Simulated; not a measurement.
# I6Y2, HSE06: a self-consistent calculation at fixed positions

Program: an electronic-structure code (development build), plane waves with its own PAW datasets. The cell matches entry 2206574 of the Crystallography Open Database, at 0.985 times its volume per atom.

## Input

Lengths are in Å, energies in eV and positions fractional. Keys for the starting density, mixing and convergence are left out.

```yaml
crystal:
  lattice:
    - [7.449006, 0.0, 0.0]
    - [-3.724503, 6.451036, 0.0]
    - [-3.724503, 2.150345, 6.925235]
  atoms:
    - { symbol: I, position: [0.07123, 0.58246, 0.24936] }
    - { symbol: I, position: [0.41754, 0.23941, 0.24936] }
    - { symbol: I, position: [0.76059, 0.92877, 0.24936] }
    - { symbol: I, position: [0.92877, 0.41754, 0.75064] }
    - { symbol: I, position: [0.58246, 0.76059, 0.75064] }
    - { symbol: I, position: [0.23941, 0.07123, 0.75064] }
    - { symbol: "Y", position: [0.16627, 0.83373, 0.49881] }
    - { symbol: "Y", position: [0.83373, 0.16627, 0.50119] }
kpoints:
  mp_grid: { grid: [2, 2, 2], shift: [0, 0, 0] }
magnetization:
  spin_polarized: false
scf:
  occupations: { method: fermi_dirac }
hamiltonian:
  pseudopotentials: { kind: paw }
  xc: hse06
basis:
  ecutwfc: 420
```

## Result

The hybrid ran on the mesh above. Its free energy and density were then corrected to a 3×3×3 mesh, by adding the change that a PBE run showed between the two meshes.

- Free energy: -52820.2308 eV per cell, -6602.5288 eV per atom (its zero depends on the PAW datasets)
- Valence electrons: 124
- k-points at the start of the run: 4
- Spin: not polarised

Electrons near each atom are the smooth valence density's integral over a sphere (radii in Å: I 1.40, Y 1.40). The spheres may overlap, only waves up to 11 Å⁻¹ are summed, and the values aren't ionic charges.

| Atom | Electrons |
|---|---|
| I 1 | 15.16 |
| I 2 | 15.16 |
| I 3 | 15.16 |
| I 4 | 15.16 |
| I 5 | 15.16 |
| I 6 | 15.16 |
| Y 7 | 8.73 |
| Y 8 | 8.73 |

Long-wave Fourier components of the smooth valence density, as its integral over the cell times exp(-iG·r), in electrons:

| h k l | d, Å | Re | Im |
|---|---|---|---|
| 0 0 1 | 6.925 | -17.8 | 0.00 |
| 1 0 0 | 6.161 | 11.6 | 0.00 |
| 1 -1 -1 | 6.161 | 11.6 | 0.00 |
| 0 1 0 | 6.161 | 11.6 | 0.00 |
| 1 0 -1 | 5.480 | -10.1 | 0.00 |
| 1 -1 0 | 5.480 | -10.1 | 0.00 |
| 0 1 1 | 5.480 | -10.1 | 0.00 |
| 1 0 1 | 4.046 | -5.09 | 0.00 |
| 1 -1 -2 | 4.046 | -5.09 | 0.00 |
| 0 1 -1 | 4.046 | -5.09 | 0.00 |
| 2 -1 -1 | 3.724 | -22.8 | 0.00 |
| 1 1 0 | 3.724 | -22.8 | 0.00 |
| 1 -2 -1 | 3.724 | -22.8 | 0.00 |
| 0 1 2 | 3.493 | 3.56 | 0.00 |

This state isn't known to be the ground state.
